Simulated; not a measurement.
# SnLiMgPd, PBE: a self-consistent calculation at fixed positions

Program: an electronic-structure code (development build), plane waves with its own PAW datasets. The cell matches entry 7221473 of the Crystallography Open Database, at 0.981 times its volume per atom.

## Input

Lengths are in Å, energies in eV and positions fractional. Keys for the starting density, mixing and convergence are left out.

```yaml
crystal:
  lattice:
    - [0.0, 3.189573, 3.189573]
    - [3.189573, 0.0, 3.189573]
    - [3.189573, 3.189573, 0.0]
  atoms:
    - { symbol: Sn, position: [0.0, 0.0, 0.0] }
    - { symbol: Li, position: [0.75, 0.75, 0.75] }
    - { symbol: Mg, position: [0.5, 0.5, 0.5] }
    - { symbol: Pd, position: [0.25, 0.25, 0.25] }
kpoints:
  mp_grid: { grid: [5, 5, 5], shift: [0.0, 0.0, 0.0] }
magnetization:
  spin_polarized: false
scf:
  occupations: { method: fermi_dirac }
  lower_state_search: "off"
hamiltonian:
  pseudopotentials: { kind: paw }
  xc: pbe
basis:
  ecutwfc: 420
```

## Result

- Free energy: -15127.8623 eV per cell, -3781.9656 eV per atom (its zero depends on the PAW datasets)
- Energy extrapolated to zero smearing: -15127.8482 eV per cell
- Valence electrons: 45
- k-points at the start of the run: 10
- Spin: not polarised

Electrons near each atom are the smooth valence density's integral over a sphere (radii in Å: Sn 1.40, Li 1.40, Mg 1.40, Pd 1.40). The spheres may overlap, only waves up to 11 Å⁻¹ are summed, and the values aren't ionic charges.

| Atom | Electrons |
|---|---|
| Sn 1 | 12.41 |
| Li 2 | 2.93 |
| Mg 3 | 9.08 |
| Pd 4 | 17.43 |

Long-wave Fourier components of the smooth valence density, as its integral over the cell times exp(-iG·r), in electrons:

| h k l | d, Å | Re | Im |
|---|---|---|---|
| 0 0 1 | 3.683 | 1.82 | -11.3 |
| 0 1 0 | 3.683 | 1.82 | -11.3 |
| 1 0 0 | 3.683 | 1.82 | -11.3 |
| 1 1 1 | 3.683 | 1.82 | 11.3 |
| 0 1 1 | 3.190 | 1.72 | 0.00 |
| 1 0 1 | 3.190 | 1.72 | 0.00 |
| 1 1 0 | 3.190 | 1.72 | 0.00 |
| 0 1 -1 | 2.255 | 22.4 | 0.00 |
| 1 0 -1 | 2.255 | 22.4 | 0.00 |
| 1 1 2 | 2.255 | 22.4 | 0.00 |
| 1 2 1 | 2.255 | 22.4 | 0.00 |
| 1 -1 0 | 2.255 | 22.4 | 0.00 |
| 2 1 1 | 2.255 | 22.4 | 0.00 |
| 0 1 2 | 1.923 | -0.68 | 5.45 |

This state isn't known to be the ground state.
